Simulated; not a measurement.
# O7Au2Mg2, r2SCAN: a self-consistent calculation at fixed positions

Program: an electronic-structure code (development build), plane waves with its own PAW datasets. The cell is a known structure type with other elements put in, at an estimated volume. It was generated, and needn't be a real material.

## Input

Lengths are in Å, energies in eV and positions fractional. Keys for the starting density, mixing and convergence are left out.

```yaml
crystal:
  lattice:
    - [3.260986, 4.213428, 0.0]
    - [3.260986, -4.213428, 0.0]
    - [1.13135, 0.0, -4.578436]
  atoms:
    - { symbol: O, position: [0.395, 0.065, 0.292] }
    - { symbol: O, position: [0.935, 0.605, 0.708] }
    - { symbol: O, position: [0.605, 0.935, 0.708] }
    - { symbol: O, position: [0.065, 0.395, 0.292] }
    - { symbol: Au, position: [0.23, 0.23, 0.108] }
    - { symbol: Au, position: [0.77, 0.77, 0.892] }
    - { symbol: O, position: [0.406, 0.406, 0.761] }
    - { symbol: O, position: [0.594, 0.594, 0.239] }
    - { symbol: O, position: [0.0, 0.0, 0.0] }
    - { symbol: Mg, position: [0.303, 0.697, 0.5] }
    - { symbol: Mg, position: [0.697, 0.303, 0.5] }
kpoints:
  mp_grid: { grid: [4, 4, 4], shift: [0.0, 0.0, 0.5] }
magnetization:
  spin_polarized: false
scf:
  occupations: { method: fermi_dirac }
  lower_state_search: "off"
hamiltonian:
  pseudopotentials: { kind: paw }
  xc: r2scan
basis:
  ecutwfc: 500
```

## Result

- Free energy: -34135.9951 eV per cell, -3103.2723 eV per atom (its zero depends on the PAW datasets)
- Energy extrapolated to zero smearing: -34135.9096 eV per cell
- Valence electrons: 100
- k-points at the start of the run: 20
- Spin: not polarised

Electrons near each atom are the smooth valence density's integral over a sphere (radii in Å: O 0.95, Au 1.40, Mg 1.40). The spheres may overlap, only waves up to 11 Å⁻¹ are summed, and the values aren't ionic charges.

| Atom | Electrons |
|---|---|
| O 1 | 6.05 |
| O 2 | 6.05 |
| O 3 | 6.05 |
| O 4 | 6.05 |
| Au 5 | 20.71 |
| Au 6 | 20.71 |
| O 7 | 5.89 |
| O 8 | 5.89 |
| O 9 | 6.21 |
| Mg 10 | 9.70 |
| Mg 11 | 9.70 |

Long-wave Fourier components of the smooth valence density, as its integral over the cell times exp(-iG·r), in electrons:

| h k l | d, Å | Re | Im |
|---|---|---|---|
| 1 0 0 | 5.062 | -4.02 | 0.00 |
| 0 1 0 | 5.062 | -4.02 | 0.00 |
| 0 0 1 | 4.578 | 6.98 | 0.00 |
| 1 -1 0 | 4.213 | 21.6 | 0.00 |
| 0 1 1 | 3.775 | -9.12 | 0.00 |
| 1 0 1 | 3.775 | -9.12 | 0.00 |
| 1 1 0 | 3.166 | -18.3 | 0.00 |
| 1 0 -1 | 3.112 | 29.2 | 0.00 |
| 0 1 -1 | 3.112 | 29.2 | 0.00 |
| 1 -1 1 | 3.100 | 37.1 | 0.00 |
| 1 -1 -1 | 3.100 | 37.1 | 0.00 |
| 1 1 1 | 2.957 | -37.8 | 0.00 |
| 1 -2 0 | 2.568 | 8.87 | 0.00 |
| 2 -1 0 | 2.568 | 8.87 | 0.00 |

This state isn't known to be the ground state.
